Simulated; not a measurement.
# N8Be4Si4, a composed functional: a self-consistent calculation at fixed positions

Program: an electronic-structure code (development build), plane waves with its own PAW datasets. The cell is a slab in vacuum. It was generated, and needn't be a real material.

## Input

Lengths are in Å, energies in eV and positions fractional. Keys for the starting density, mixing and convergence are left out.

```yaml
crystal:
  lattice:
    - [4.98589, 0.0, 0.0]
    - [0.170144, 5.787817, 0.0]
    - [0.0, 0.0, 19.98036922]
  atoms:
    - { symbol: "N", position: [0.069425, 0.121395, 0.54385632] }
    - { symbol: "N", position: [0.922585, 0.879637, 0.42541756] }
    - { symbol: "N", position: [0.413206, 0.625248, 0.42573324] }
    - { symbol: "N", position: [0.575097, 0.37155, 0.54449971] }
    - { symbol: Be, position: [0.067844, 0.622554, 0.45251851] }
    - { symbol: Be, position: [0.903548, 0.368406, 0.5744246] }
    - { symbol: Be, position: [0.399887, 0.120573, 0.57448926] }
    - { symbol: Be, position: [0.583582, 0.876022, 0.45577729] }
    - { symbol: "N", position: [0.075913, 0.619014, 0.54395965] }
    - { symbol: "N", position: [0.914717, 0.37765, 0.42651164] }
    - { symbol: "N", position: [0.398646, 0.127791, 0.42543278] }
    - { symbol: "N", position: [0.582006, 0.873107, 0.54449845] }
    - { symbol: Si, position: [0.08087, 0.122341, 0.45387819] }
    - { symbol: Si, position: [0.90808, 0.870448, 0.57266558] }
    - { symbol: Si, position: [0.413498, 0.625194, 0.57458244] }
    - { symbol: Si, position: [0.569109, 0.373225, 0.4578279] }
kpoints:
  mp_grid: { grid: [4, 3, 1], shift: [0.0, 0.5, 0.0] }
magnetization:
  spin_polarized: false
scf:
  occupations: { method: fermi_dirac }
  lower_state_search: "off"
hamiltonian:
  pseudopotentials: { kind: paw }
  xc: { exchange: rpbe, correlation: lyp }
efield:
  axis: 3
  dipole_correction: true
  amplitude: -0.272
basis:
  ecutwfc: 420
```

## Result

- Free energy: -6026.6365 eV per cell, -376.6648 eV per atom (its zero depends on the PAW datasets)
- Energy extrapolated to zero smearing: -6026.4914 eV per cell
- Valence electrons: 64
- k-points at the start of the run: 7
- Spin: not polarised

Electrons near each atom are the smooth valence density's integral over a sphere (radii in Å: N 1.02, Be 1.31, Si 1.40). The spheres may overlap, only waves up to 11 Å⁻¹ are summed, and the values aren't ionic charges.

| Atom | Electrons |
|---|---|
| N 1 | 5.23 |
| N 2 | 4.93 |
| N 3 | 4.87 |
| N 4 | 5.28 |
| Be 5 | 3.26 |
| Be 6 | 2.70 |
| Be 7 | 2.59 |
| Be 8 | 3.02 |
| N 9 | 5.17 |
| N 10 | 5.04 |
| N 11 | 5.11 |
| N 12 | 5.24 |
| Si 13 | 5.67 |
| Si 14 | 4.88 |
| Si 15 | 4.67 |
| Si 16 | 5.31 |

Long-wave Fourier components of the smooth valence density, as its integral over the cell times exp(-iG·r), in electrons:

| h k l | d, Å | Re | Im |
|---|---|---|---|
| 0 0 1 | 19.980 | -58.3 | -1.63 |
| 0 0 2 | 9.990 | 43.1 | 2.74 |
| 0 0 3 | 6.660 | -23.2 | -2.61 |
| 0 1 0 | 5.788 | 0.01 | 0.10 |
| 0 1 1 | 5.559 | -1.49 | 0.02 |
| 0 1 -1 | 5.559 | 1.46 | 0.24 |
| 0 1 2 | 5.008 | 2.38 | -0.50 |
| 0 1 -2 | 5.008 | -2.38 | -0.80 |
| 0 0 4 | 4.995 | 3.79 | 0.66 |
| 1 0 0 | 4.984 | 0.45 | -0.34 |
| 1 0 1 | 4.836 | -0.84 | 0.01 |
| 1 0 -1 | 4.836 | -0.01 | 0.51 |
| 1 0 2 | 4.460 | 1.10 | 0.35 |
| 1 0 -2 | 4.460 | -0.40 | -0.46 |

This state isn't known to be the ground state.
